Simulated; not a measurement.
# Tl2Sn2Be, a composed functional: a self-consistent calculation at fixed positions

Program: an electronic-structure code (development build), plane waves with its own PAW datasets. The cell is a crystal's, with a point defect. It was generated, and needn't be a real material.

## Input

Lengths are in Å, energies in eV and positions fractional. Keys for the starting density, mixing and convergence are left out.

```yaml
crystal:
  lattice:
    - [5.217402, -0.057366, 0.06388]
    - [-0.057366, 5.255126, 0.015096]
    - [0.05467, 0.01292, 4.515818]
  atoms:
    - { symbol: Tl, position: [0.492755, 0.500673, 0.003308] }
    - { symbol: Sn, position: [0.996159, 0.506652, 0.498371] }
    - { symbol: Sn, position: [0.507415, 0.997566, 0.500403] }
    - { symbol: Tl, position: [0.992515, 0.994715, 0.999917] }
    - { symbol: Be, position: [0.443682, 0.019594, 0.970989] }
kpoints:
  mp_grid: { grid: [4, 4, 4], shift: [0.0, 0.0, 0.0] }
magnetization:
  spin_polarized: false
scf:
  occupations: { method: gaussian, width: 0.1127 }
  lower_state_search: "off"
hamiltonian:
  pseudopotentials: { kind: paw }
  xc: { exchange: { rpw86: 0.32, rpbe: 0.68 }, correlation: pbe }
basis:
  ecutwfc: 420
```

## Result

- Free energy: -35144.8766 eV per cell, -7028.9753 eV per atom (its zero depends on the PAW datasets)
- Energy extrapolated to zero smearing: -35144.8690 eV per cell
- Valence electrons: 56
- k-points at the start of the run: 36
- Spin: not polarised

Electrons near each atom are the smooth valence density's integral over a sphere (radii in Å: Tl 1.40, Sn 1.40, Be 1.31). The spheres may overlap, only waves up to 11 Å⁻¹ are summed, and the values aren't ionic charges.

| Atom | Electrons |
|---|---|
| Tl 1 | 11.30 |
| Sn 2 | 12.06 |
| Sn 3 | 12.34 |
| Tl 4 | 11.32 |
| Be 5 | 2.20 |

Long-wave Fourier components of the smooth valence density, as its integral over the cell times exp(-iG·r), in electrons:

| h k l | d, Å | Re | Im |
|---|---|---|---|
| 0 1 0 | 5.254 | 1.36 | 0.87 |
| 1 0 0 | 5.215 | -1.28 | 0.35 |
| 0 0 1 | 4.515 | -1.03 | -0.05 |
| 1 -1 0 | 3.743 | -3.10 | 0.06 |
| 1 1 0 | 3.661 | -3.22 | 1.26 |
| 1 0 1 | 3.455 | -0.67 | -1.01 |
| 0 1 1 | 3.435 | 0.74 | 0.12 |
| 0 1 -1 | 3.414 | 0.68 | -0.75 |
| 1 0 -1 | 3.373 | -0.72 | -0.80 |
| 1 -1 1 | 2.900 | 28.6 | 0.02 |
| 1 1 1 | 2.874 | 28.3 | 0.11 |
| 1 -1 -1 | 2.863 | 28.1 | 0.37 |
| 1 1 -1 | 2.814 | 27.6 | 0.46 |
| 0 2 0 | 2.627 | 26.4 | -0.14 |

This state isn't known to be the ground state.
